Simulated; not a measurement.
# Pb2Ag2Br2O2, a composed functional: a self-consistent calculation at fixed positions

Program: an electronic-structure code (development build), plane waves with its own PAW datasets. The cell is strained, with displaced atoms. It was generated, and needn't be a real material.

## Input

Lengths are in Å, energies in eV and positions fractional. Keys for the starting density, mixing and convergence are left out.

```yaml
crystal:
  lattice:
    - [4.007407, 0.090543, 0.036594]
    - [0.090543, 4.021413, 0.014034]
    - [0.101756, 0.039025, 11.11694]
  atoms:
    - { symbol: Pb, position: [0.24046, 0.274389, 0.890689] }
    - { symbol: Pb, position: [0.755368, 0.765231, 0.109227] }
    - { symbol: Ag, position: [0.245518, 0.225449, 0.336693] }
    - { symbol: Ag, position: [0.749324, 0.740853, 0.655492] }
    - { symbol: Br, position: [0.245829, 0.236511, 0.601075] }
    - { symbol: Br, position: [0.721895, 0.746473, 0.40832] }
    - { symbol: O, position: [0.748727, 0.239197, 0.00593] }
    - { symbol: O, position: [0.238367, 0.75135, 0.99635] }
kpoints:
  mp_grid: { grid: [5, 5, 2], shift: [0.0, 0.0, 0.0] }
magnetization:
  spin_polarized: false
scf:
  occupations: { method: fermi_dirac, width: 0.0106 }
  lower_state_search: "off"
hamiltonian:
  pseudopotentials: { kind: paw }
  xc: { exchange: pbe, correlation: vwn5 }
basis:
  ecutwfc: 420
```

## Result

- Free energy: -46094.5406 eV per cell, -5761.8176 eV per atom (its zero depends on the PAW datasets)
- Energy extrapolated to zero smearing: -46094.5406 eV per cell
- Valence electrons: 92
- k-points at the start of the run: 26
- Spin: not polarised

Electrons near each atom are the smooth valence density's integral over a sphere (radii in Å: Pb 1.40, Ag 1.40, Br 1.40, O 0.95). The spheres may overlap, only waves up to 11 Å⁻¹ are summed, and the values aren't ionic charges.

| Atom | Electrons |
|---|---|
| Pb 1 | 11.97 |
| Pb 2 | 11.99 |
| Ag 3 | 17.83 |
| Ag 4 | 17.88 |
| Br 5 | 6.13 |
| Br 6 | 6.13 |
| O 7 | 5.66 |
| O 8 | 5.66 |

Long-wave Fourier components of the smooth valence density, as its integral over the cell times exp(-iG·r), in electrons:

| h k l | d, Å | Re | Im |
|---|---|---|---|
| 0 0 1 | 11.115 | 1.69 | -0.24 |
| 0 0 2 | 5.558 | 5.60 | -1.08 |
| 0 1 0 | 4.018 | 1.56 | 0.24 |
| 1 0 0 | 4.004 | 0.91 | -0.04 |
| 1 0 1 | 3.789 | -6.50 | -0.44 |
| 0 1 1 | 3.787 | -9.23 | -4.54 |
| 0 1 -1 | 3.771 | 7.41 | 3.02 |
| 1 0 -1 | 3.745 | 9.11 | -0.89 |
| 0 0 3 | 3.705 | 31.9 | 1.70 |
| 1 0 2 | 3.277 | 34.8 | 1.55 |
| 0 1 2 | 3.266 | 32.9 | 1.77 |
| 0 1 -2 | 3.247 | -33.4 | 1.27 |
| 1 0 -2 | 3.221 | -34.3 | 1.52 |
| 1 1 0 | 2.902 | -35.4 | -1.63 |

This state isn't known to be the ground state.
